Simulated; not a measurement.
# CdNi3N, PBE: a self-consistent calculation at fixed positions

Program: an electronic-structure code (development build), plane waves with its own PAW datasets. The cell matches entry 1563188 of the Crystallography Open Database, at 0.978 times its volume per atom.

## Input

Lengths are in Å, energies in eV and positions fractional. Keys for the starting density, mixing and convergence are left out.

```yaml
crystal:
  lattice:
    - [3.819685, 0.0, 0.0]
    - [0.0, 3.819685, 0.0]
    - [0.0, 0.0, 3.819685]
  atoms:
    - { symbol: Cd, position: [0.0, 0.0, 0.0] }
    - { symbol: Ni, position: [0.0, 0.5, 0.5] }
    - { symbol: Ni, position: [0.5, 0.0, 0.5] }
    - { symbol: Ni, position: [0.5, 0.5, 0.0] }
    - { symbol: "N", position: [0.5, 0.5, 0.5] }
kpoints:
  mp_grid: { grid: [5, 5, 5], shift: [0.0, 0.0, 0.0] }
magnetization:
  spin_polarized: false
scf:
  occupations: { method: fermi_dirac }
  lower_state_search: "off"
hamiltonian:
  pseudopotentials: { kind: paw }
  xc: pbe
basis:
  ecutwfc: 420
```

## Result

- Free energy: -26157.9298 eV per cell, -5231.5860 eV per atom (its zero depends on the PAW datasets)
- Energy extrapolated to zero smearing: -26157.8776 eV per cell
- Valence electrons: 79
- k-points at the start of the run: 10
- Spin: not polarised

Electrons near each atom are the smooth valence density's integral over a sphere (radii in Å: Cd 1.40, Ni 1.38, N 1.02). The spheres may overlap, only waves up to 11 Å⁻¹ are summed, and the values aren't ionic charges.

| Atom | Electrons |
|---|---|
| Cd 1 | 19.11 |
| Ni 2 | 18.23 |
| Ni 3 | 18.23 |
| Ni 4 | 18.23 |
| N 5 | 5.09 |

Long-wave Fourier components of the smooth valence density, as its integral over the cell times exp(-iG·r), in electrons:

| h k l | d, Å | Re | Im |
|---|---|---|---|
| 0 0 1 | 3.820 | -3.40 | 0.00 |
| 0 1 0 | 3.820 | -3.40 | 0.00 |
| 1 0 0 | 3.820 | -3.40 | 0.00 |
| 0 1 1 | 2.701 | 2.52 | 0.00 |
| 0 1 -1 | 2.701 | 2.52 | 0.00 |
| 1 0 1 | 2.701 | 2.52 | 0.00 |
| 1 0 -1 | 2.701 | 2.52 | 0.00 |
| 1 1 0 | 2.701 | 2.52 | 0.00 |
| 1 -1 0 | 2.701 | 2.52 | 0.00 |
| 1 1 1 | 2.205 | 41.8 | 0.00 |
| 1 1 -1 | 2.205 | 41.8 | 0.00 |
| 1 -1 1 | 2.205 | 41.8 | 0.00 |
| 1 -1 -1 | 2.205 | 41.8 | 0.00 |
| 0 0 2 | 1.910 | 40.8 | 0.00 |

This state isn't known to be the ground state.
